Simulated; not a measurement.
# Cm2O4, PBE +U: a self-consistent calculation at fixed positions

Program: an electronic-structure code (development build), plane waves with its own PAW datasets. The cell is a known structure type with other elements put in, at an estimated volume. It was generated, and needn't be a real material.

## Input

Lengths are in Å, energies in eV and positions fractional. Keys for the starting density, mixing and convergence are left out.

```yaml
crystal:
  lattice:
    - [2.76207572, 2.76207572, 0.0]
    - [-2.76207572, 2.76207572, 0.0]
    - [0.0, 0.0, 5.52415143]
  atoms:
    - { symbol: Cm, position: [0.0, 0.0, 0.0], spin: 7.0 }
    - { symbol: Cm, position: [0.5, 0.5, 0.5], spin: 7.0 }
    - { symbol: O, position: [0.5, 0.0, 0.25] }
    - { symbol: O, position: [0.0, 0.5, 0.75] }
    - { symbol: O, position: [0.5, 0.0, 0.75] }
    - { symbol: O, position: [0.0, 0.5, 0.25] }
kpoints:
  mp_grid: { grid: [5, 5, 3], shift: [0.5, 0.5, 0.0] }
magnetization:
  spin_polarized: true
scf:
  occupations: { method: fermi_dirac }
hamiltonian:
  pseudopotentials: { kind: paw }
  xc: pbe
  hubbard:
    sites: [{ species: Cm, l: f, u_eff: 4.28 }]
    projectors: all-electron-ortho-atomic
basis:
  ecutwfc: 420
```

## Result

- Free energy: -34663.1732 eV per cell, -5777.1955 eV per atom (its zero depends on the PAW datasets)
- Energy extrapolated to zero smearing: -34663.1026 eV per cell
- Valence electrons: 60
- k-points at the start of the run: 12
- Spin: collinear
- Total spin moment of the cell: about 12.0 μB

Electrons near each atom are the smooth valence density's integral over a sphere (radii in Å: Cm 1.40, O 0.95). The spheres may overlap, only waves up to 11 Å⁻¹ are summed, and the values aren't ionic charges. The spin moments are the program's own, from other spheres that don't overlap.

| Atom | Electrons | Spin moment, μB |
|---|---|---|
| Cm 1 | 15.37 | 6.26 |
| Cm 2 | 15.37 | 6.26 |
| O 3 | 5.62 | -0.37 |
| O 4 | 5.62 | -0.37 |
| O 5 | 5.62 | -0.37 |
| O 6 | 5.62 | -0.37 |

Long-wave Fourier components of the smooth valence density, as its integral over the cell times exp(-iG·r), in electrons:

| h k l | d, Å | Re | Im |
|---|---|---|---|
| 0 1 1 | 3.189 | 20.3 | 0.00 |
| 0 1 -1 | 3.189 | 20.3 | 0.00 |
| 1 0 1 | 3.189 | 20.3 | 0.00 |
| 1 0 -1 | 3.189 | 20.3 | 0.00 |
| 1 1 0 | 2.762 | 0.44 | 0.00 |
| 1 -1 0 | 2.762 | 0.44 | 0.00 |
| 0 0 2 | 2.762 | 0.44 | 0.00 |
| 0 2 0 | 1.953 | 22.0 | 0.00 |
| 2 0 0 | 1.953 | 22.0 | 0.00 |
| 1 1 2 | 1.953 | 22.0 | 0.00 |
| 1 1 -2 | 1.953 | 22.0 | 0.00 |
| 1 -1 2 | 1.953 | 22.0 | 0.00 |
| 1 -1 -2 | 1.953 | 22.0 | 0.00 |
| 1 2 1 | 1.666 | 7.28 | 0.00 |

This state isn't known to be the ground state. An open f shell has many self-consistent states, and a run often ends in a higher one.
